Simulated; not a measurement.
# CuLaO2Rh3Lu3, a composed functional +U: a self-consistent calculation at fixed positions

Program: an electronic-structure code (development build), plane waves with its own PAW datasets. The cell is a stack of two films. It was generated, and needn't be a real material.

## Input

Lengths are in Å, energies in eV and positions fractional. Keys for the starting density, mixing and convergence are left out.

```yaml
crystal:
  lattice:
    - [3.628134, 0.006736, 0.000897]
    - [-0.010182, -5.478545, 0.004066]
    - [0.002611, -0.007831, 10.536079]
  atoms:
    - { symbol: Cu, position: [0.692699, 0.026817, 0.182546], spin: 1.0 }
    - { symbol: La, position: [0.194334, 0.530313, 0.172882] }
    - { symbol: O, position: [0.692685, 0.303486, 0.253064] }
    - { symbol: O, position: [0.696829, 0.745062, 0.106337] }
    - { symbol: Rh, position: [0.174535, 0.956953, 0.503975], spin: 1.0 }
    - { symbol: Rh, position: [0.200374, 0.453588, 0.686785], spin: 1.0 }
    - { symbol: Rh, position: [0.180704, 0.945399, 0.872513], spin: 1.0 }
    - { symbol: Lu, position: [0.685287, 0.440818, 0.50102] }
    - { symbol: Lu, position: [0.707476, 0.952728, 0.684363] }
    - { symbol: Lu, position: [0.704641, 0.441608, 0.869347] }
kpoints:
  mp_grid: { grid: [5, 4, 2], shift: [0.5, 0.5, 0.5] }
magnetization:
  spin_polarized: true
scf:
  occupations: { method: fermi_dirac }
  lower_state_search: "off"
hamiltonian:
  pseudopotentials: { kind: paw }
  xc:
    exchange: { pbe: { weight: 1.0, kappa: 1.094, mu: 0.1516 } }
    correlation: { pbe: 1.0 }
  hubbard:
    projectors: all-electron-ortho-atomic
    sites:
      - { species: Cu, l: d, u_eff: 5.05 }
      - { species: Rh, l: d, u_eff: 1.58 }
basis:
  ecutwfc: 420
```

## Result

- Free energy: -76890.5381 eV per cell, -7689.0538 eV per atom (its zero depends on the PAW datasets)
- Energy extrapolated to zero smearing: -76890.4476 eV per cell
- Valence electrons: 168
- k-points at the start of the run: 20
- Spin: collinear, with every site's spin moment under 0.01 μB

Electrons near each atom are the smooth valence density's integral over a sphere (radii in Å: Cu 1.40, La 1.40, O 0.95, Rh 1.40, Lu 1.40). The spheres may overlap, only waves up to 11 Å⁻¹ are summed, and the values aren't ionic charges.

| Atom | Electrons |
|---|---|
| Cu 1 | 19.71 |
| La 2 | 8.42 |
| O 3 | 5.75 |
| O 4 | 5.73 |
| Rh 5 | 16.15 |
| Rh 6 | 16.38 |
| Rh 7 | 16.09 |
| Lu 8 | 22.85 |
| Lu 9 | 23.13 |
| Lu 10 | 22.88 |

Long-wave Fourier components of the smooth valence density, as its integral over the cell times exp(-iG·r), in electrons:

| h k l | d, Å | Re | Im |
|---|---|---|---|
| 0 0 1 | 10.536 | -11.8 | 31.8 |
| 0 1 0 | 5.479 | 1.84 | -5.77 |
| 0 0 2 | 5.268 | -10.8 | -15.6 |
| 0 1 1 | 4.864 | -0.52 | -0.74 |
| 0 1 -1 | 4.858 | 5.50 | 10.7 |
| 0 1 2 | 3.800 | -6.18 | -15.8 |
| 0 1 -2 | 3.795 | -22.7 | 21.0 |
| 1 0 0 | 3.628 | -10.2 | 38.7 |
| 0 0 3 | 3.512 | -47.1 | 16.2 |
| 1 0 1 | 3.431 | 5.25 | 7.68 |
| 1 0 -1 | 3.430 | -5.87 | -2.27 |
| 1 -1 0 | 3.030 | -5.93 | -13.1 |
| 1 1 0 | 3.020 | 18.9 | -1.21 |
| 1 0 2 | 2.989 | 11.9 | -4.23 |

This state isn't known to be the ground state.
